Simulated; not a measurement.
# Pt3Mg3Nd3, r2SCAN: a self-consistent calculation at fixed positions

Program: an electronic-structure code (development build), plane waves with its own PAW datasets. The cell matches entry 7222780 of the Crystallography Open Database, at 0.962 times its volume per atom.

## Input

Lengths are in Å, energies in eV and positions fractional. Keys for the starting density, mixing and convergence are left out.

```yaml
crystal:
  lattice:
    - [7.39060813, 0.0, 0.0]
    - [-3.69530407, 6.40045615, 0.0]
    - [0.0, 0.0, 4.06167609]
  atoms:
    - { symbol: Pt, position: [0.3333, 0.6667, 0.5] }
    - { symbol: Pt, position: [0.6667, 0.3333, 0.5] }
    - { symbol: Mg, position: [0.2414, 0.0, 0.5] }
    - { symbol: Mg, position: [0.7586, 0.7586, 0.5] }
    - { symbol: Mg, position: [0.0, 0.2414, 0.5] }
    - { symbol: Pt, position: [0.0, 0.0, 0.0] }
    - { symbol: Nd, position: [0.58663, 0.0, 0.0], spin: 3.0 }
    - { symbol: Nd, position: [0.41337, 0.41337, 0.0], spin: 3.0 }
    - { symbol: Nd, position: [0.0, 0.58663, 0.0], spin: 3.0 }
kpoints:
  mp_grid: { grid: [3, 3, 5], shift: [0.0, 0.0, 0.5] }
magnetization:
  spin_polarized: true
scf:
  occupations: { method: fermi_dirac }
hamiltonian:
  pseudopotentials: { kind: paw }
  xc: r2scan
basis:
  ecutwfc: 500
```

## Result

- Free energy: -65433.9727 eV per cell, -7270.4414 eV per atom (its zero depends on the PAW datasets)
- Energy extrapolated to zero smearing: -65433.8411 eV per cell
- Valence electrons: 126
- k-points at the start of the run: 23 (the crystal's symmetry wasn't imposed)
- Spin: collinear
- Total spin moment of the cell: about 10.7 μB

Electrons near each atom are the smooth valence density's integral over a sphere (radii in Å: Pt 1.40, Mg 1.40, Nd 1.40). The spheres may overlap, only waves up to 11 Å⁻¹ are summed, and the values aren't ionic charges. The spin moments are the program's own, from other spheres that don't overlap.

| Atom | Electrons | Spin moment, μB |
|---|---|---|
| Pt 1 | 17.11 | -0.04 |
| Pt 2 | 17.11 | -0.04 |
| Mg 3 | 9.14 | 0.01 |
| Mg 4 | 9.14 | 0.01 |
| Mg 5 | 9.14 | 0.01 |
| Pt 6 | 17.15 | -0.02 |
| Nd 7 | 11.59 | 3.27 |
| Nd 8 | 11.59 | 3.27 |
| Nd 9 | 11.59 | 3.27 |

Long-wave Fourier components of the smooth valence density, as its integral over the cell times exp(-iG·r), in electrons:

| h k l | d, Å | Re | Im |
|---|---|---|---|
| 0 1 0 | 6.401 | 1.88 | 0.00 |
| 1 -1 0 | 6.401 | 1.86 | 0.00 |
| 1 0 0 | 6.401 | 1.88 | 0.00 |
| 0 0 1 | 4.062 | -11.0 | 0.00 |
| 1 -2 0 | 3.695 | 21.5 | 1.11 |
| 1 1 0 | 3.695 | 21.5 | 1.12 |
| 2 -1 0 | 3.695 | 21.5 | -1.12 |
| 0 1 1 | 3.429 | 10.7 | 0.00 |
| 0 1 -1 | 3.429 | 10.7 | 0.00 |
| 1 -1 1 | 3.429 | 10.7 | 0.00 |
| 1 -1 -1 | 3.429 | 10.7 | 0.00 |
| 1 0 1 | 3.429 | 10.7 | 0.00 |
| 1 0 -1 | 3.429 | 10.7 | 0.00 |
| 0 2 0 | 3.200 | 6.47 | -0.01 |

This state isn't known to be the ground state. An open f shell has many self-consistent states, and a run often ends in a higher one.
